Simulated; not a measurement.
# CmO2, a composed functional: a self-consistent calculation at fixed positions

Program: an electronic-structure code (development build), plane waves with its own PAW datasets. The cell matches entry 9009009 of the Crystallography Open Database, at 1.021 times its volume per atom.

## Input

Lengths are in Å, energies in eV and positions fractional. Keys for the starting density, mixing and convergence are left out.

```yaml
crystal:
  lattice:
    - [0.0, 2.704492, 2.704492]
    - [2.704492, 0.0, 2.704492]
    - [2.704492, 2.704492, 0.0]
  atoms:
    - { symbol: Cm, position: [0.0, 0.0, 0.0], spin: 7.0 }
    - { symbol: O, position: [0.25, 0.25, 0.25], spin: 0.0 }
    - { symbol: O, position: [0.75, 0.75, 0.75], spin: 0.0 }
kpoints:
  mp_grid: { grid: [4, 4, 4], shift: [0, 0, 0] }
magnetization:
  spin_polarized: true
scf:
  occupations: { method: gaussian, width: 0.1405 }
hamiltonian:
  pseudopotentials: { kind: paw }
  xc: { preset: r2scan0, exx: 0.099 }
basis:
  ecutwfc: 500
```

## Result

The hybrid ran on the mesh above. Its free energy and density were then corrected to a 6×6×6 mesh, by adding the change that an r2SCAN run showed between the two meshes.

- Free energy: -17337.1481 eV per cell, -5779.0494 eV per atom (its zero depends on the PAW datasets)
- Valence electrons: 30
- k-points at the start of the run: 8
- Spin: collinear
- Total spin moment of the cell: about 6.0 μB

Electrons near each atom are the smooth valence density's integral over a sphere (radii in Å: Cm 1.40, O 0.95). The spheres may overlap, only waves up to 11 Å⁻¹ are summed, and the values aren't ionic charges. The spin moments are the program's own, from other spheres that don't overlap.

| Atom | Electrons | Spin moment, μB |
|---|---|---|
| Cm 1 | 15.37 | 5.98 |
| O 2 | 5.72 | -0.22 |
| O 3 | 5.72 | -0.22 |

Long-wave Fourier components of the smooth valence density, as its integral over the cell times exp(-iG·r), in electrons:

| h k l | d, Å | Re | Im |
|---|---|---|---|
| 0 0 1 | 3.123 | 9.91 | 0.00 |
| 0 1 0 | 3.123 | 9.91 | 0.00 |
| 1 0 0 | 3.123 | 9.91 | 0.00 |
| 1 1 1 | 3.123 | 9.91 | 0.00 |
| 1 2 1 | 1.912 | 10.6 | 0.00 |
| 2 1 1 | 1.912 | 10.6 | 0.00 |
| 0 1 -1 | 1.912 | 10.6 | 0.00 |
| 1 0 -1 | 1.912 | 10.6 | 0.00 |
| 1 1 2 | 1.912 | 10.6 | 0.00 |
| 1 -1 0 | 1.912 | 10.6 | 0.00 |
| 0 1 2 | 1.631 | 3.42 | 0.00 |
| 0 2 1 | 1.631 | 3.42 | 0.00 |
| 1 0 2 | 1.631 | 3.42 | 0.00 |
| 1 1 -1 | 1.631 | 3.42 | 0.00 |

This state isn't known to be the ground state. An open f shell has many self-consistent states, and a run often ends in a higher one.
